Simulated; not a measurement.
# LaB6, PBE: a self-consistent calculation at fixed positions

Program: an electronic-structure code (development build), plane waves with its own PAW datasets. The cell matches entry 1000055 of the Crystallography Open Database, at 0.976 times its volume per atom.

## Input

Lengths are in Å, energies in eV and positions fractional. Keys for the starting density, mixing and convergence are left out.

```yaml
crystal:
  lattice:
    - [4.124072, 0.0, 0.0]
    - [0.0, 4.124072, 0.0]
    - [0.0, 0.0, 4.124072]
  atoms:
    - { symbol: La, position: [0.0, 0.0, 0.0] }
    - { symbol: B, position: [0.5, 0.5, 0.2021] }
    - { symbol: B, position: [0.5, 0.5, 0.7979] }
    - { symbol: B, position: [0.2021, 0.5, 0.5] }
    - { symbol: B, position: [0.7979, 0.5, 0.5] }
    - { symbol: B, position: [0.5, 0.2021, 0.5] }
    - { symbol: B, position: [0.5, 0.7979, 0.5] }
kpoints:
  mp_grid: { grid: [5, 5, 5], shift: [0.0, 0.0, 0.0] }
magnetization:
  spin_polarized: false
scf:
  occupations: { method: fermi_dirac }
  lower_state_search: "off"
hamiltonian:
  pseudopotentials: { kind: paw }
  xc: pbe
basis:
  ecutwfc: 420
```

## Result

- Free energy: -7189.4699 eV per cell, -1027.0671 eV per atom (its zero depends on the PAW datasets)
- Energy extrapolated to zero smearing: -7189.4462 eV per cell
- Valence electrons: 29
- k-points at the start of the run: 10
- Spin: not polarised

Electrons near each atom are the smooth valence density's integral over a sphere (radii in Å: La 1.40, B 1.15). The spheres may overlap, only waves up to 11 Å⁻¹ are summed, and the values aren't ionic charges.

| Atom | Electrons |
|---|---|
| La 1 | 8.22 |
| B 2 | 3.66 |
| B 3 | 3.66 |
| B 4 | 3.66 |
| B 5 | 3.66 |
| B 6 | 3.66 |
| B 7 | 3.66 |

Long-wave Fourier components of the smooth valence density, as its integral over the cell times exp(-iG·r), in electrons:

| h k l | d, Å | Re | Im |
|---|---|---|---|
| 0 0 1 | 4.124 | -0.78 | 0.00 |
| 0 1 0 | 4.124 | -0.78 | 0.00 |
| 1 0 0 | 4.124 | -0.78 | 0.00 |
| 0 1 1 | 2.916 | 4.88 | 0.00 |
| 0 1 -1 | 2.916 | 4.88 | 0.00 |
| 1 0 1 | 2.916 | 4.88 | 0.00 |
| 1 0 -1 | 2.916 | 4.88 | 0.00 |
| 1 1 0 | 2.916 | 4.88 | 0.00 |
| 1 -1 0 | 2.916 | 4.88 | 0.00 |
| 1 1 1 | 2.381 | 4.18 | 0.00 |
| 1 1 -1 | 2.381 | 4.18 | 0.00 |
| 1 -1 1 | 2.381 | 4.18 | 0.00 |
| 1 -1 -1 | 2.381 | 4.18 | 0.00 |
| 0 0 2 | 2.062 | 3.05 | 0.00 |

This state isn't known to be the ground state.
